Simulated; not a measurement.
# N2V, r2SCAN with spin-orbit coupling: a self-consistent calculation at fixed positions

Program: an electronic-structure code (development build), plane waves with its own PAW datasets. The cell is a known structure type with other elements put in, then strained and with its atoms displaced. It was generated, and needn't be a real material.

## Input

Lengths are in Å, energies in eV and positions fractional. Keys for the starting density, mixing and convergence are left out.

```yaml
crystal:
  lattice:
    - [1.546967, 2.498589, -0.081292]
    - [-1.493102, 2.46749, -0.009365]
    - [-0.077412, -0.056332, 3.19151]
  atoms:
    - { symbol: "N", position: [0.354087, 0.312954, 0.510081] }
    - { symbol: "N", position: [0.689683, 0.669382, 0.499233] }
    - { symbol: V, position: [0.009628, 0.038023, 0.992373] }
kpoints:
  mp_grid: { grid: [7, 7, 6], shift: [0.0, 0.0, 0.5] }
magnetization:
  noncollinear: true
  spin_orbit: true
scf:
  occupations: { method: methfessel_paxton, width: 0.0568 }
hamiltonian:
  pseudopotentials: { kind: paw_fr }
  xc: r2scan
basis:
  ecutwfc: 500
```

## Result

- Free energy: -3680.1602 eV per cell, -1226.7201 eV per atom (its zero depends on the PAW datasets)
- Energy extrapolated to zero smearing: -3680.1601 eV per cell
- Valence electrons: 23
- k-points at the start of the run: 147
- Spin: spinor wavefunctions, with every site's spin moment under 0.01 μB

Electrons near each atom are the smooth valence density's integral over a sphere (radii in Å: N 1.02, V 1.40). The spheres may overlap, only waves up to 11 Å⁻¹ are summed, and the values aren't ionic charges.

| Atom | Electrons |
|---|---|
| N 1 | 5.00 |
| N 2 | 4.99 |
| V 3 | 12.43 |

Long-wave Fourier components of the smooth valence density, as its integral over the cell times exp(-iG·r), in electrons:

| h k l | d, Å | Re | Im |
|---|---|---|---|
| 0 0 1 | 3.187 | 1.88 | 0.63 |
| 1 0 0 | 2.614 | 4.64 | -0.05 |
| 0 1 0 | 2.568 | 4.64 | -1.93 |
| 1 1 0 | 2.482 | 3.66 | -1.88 |
| 1 0 -1 | 2.082 | 7.97 | -0.87 |
| 0 1 1 | 2.021 | 7.64 | -1.05 |
| 1 1 -1 | 1.992 | 7.75 | -2.07 |
| 0 1 -1 | 1.979 | 7.02 | -1.48 |
| 1 0 1 | 1.965 | 7.60 | -0.39 |
| 1 1 1 | 1.925 | 7.29 | -1.58 |
| 0 0 2 | 1.594 | 6.41 | 0.28 |
| 1 -1 0 | 1.518 | 6.12 | 0.22 |
| 2 1 0 | 1.465 | 5.38 | -1.71 |
| 1 2 0 | 1.441 | 4.99 | -1.84 |

A later search on this cell and these settings reached a state 115 meV per atom lower, so the state above isn't the ground state.
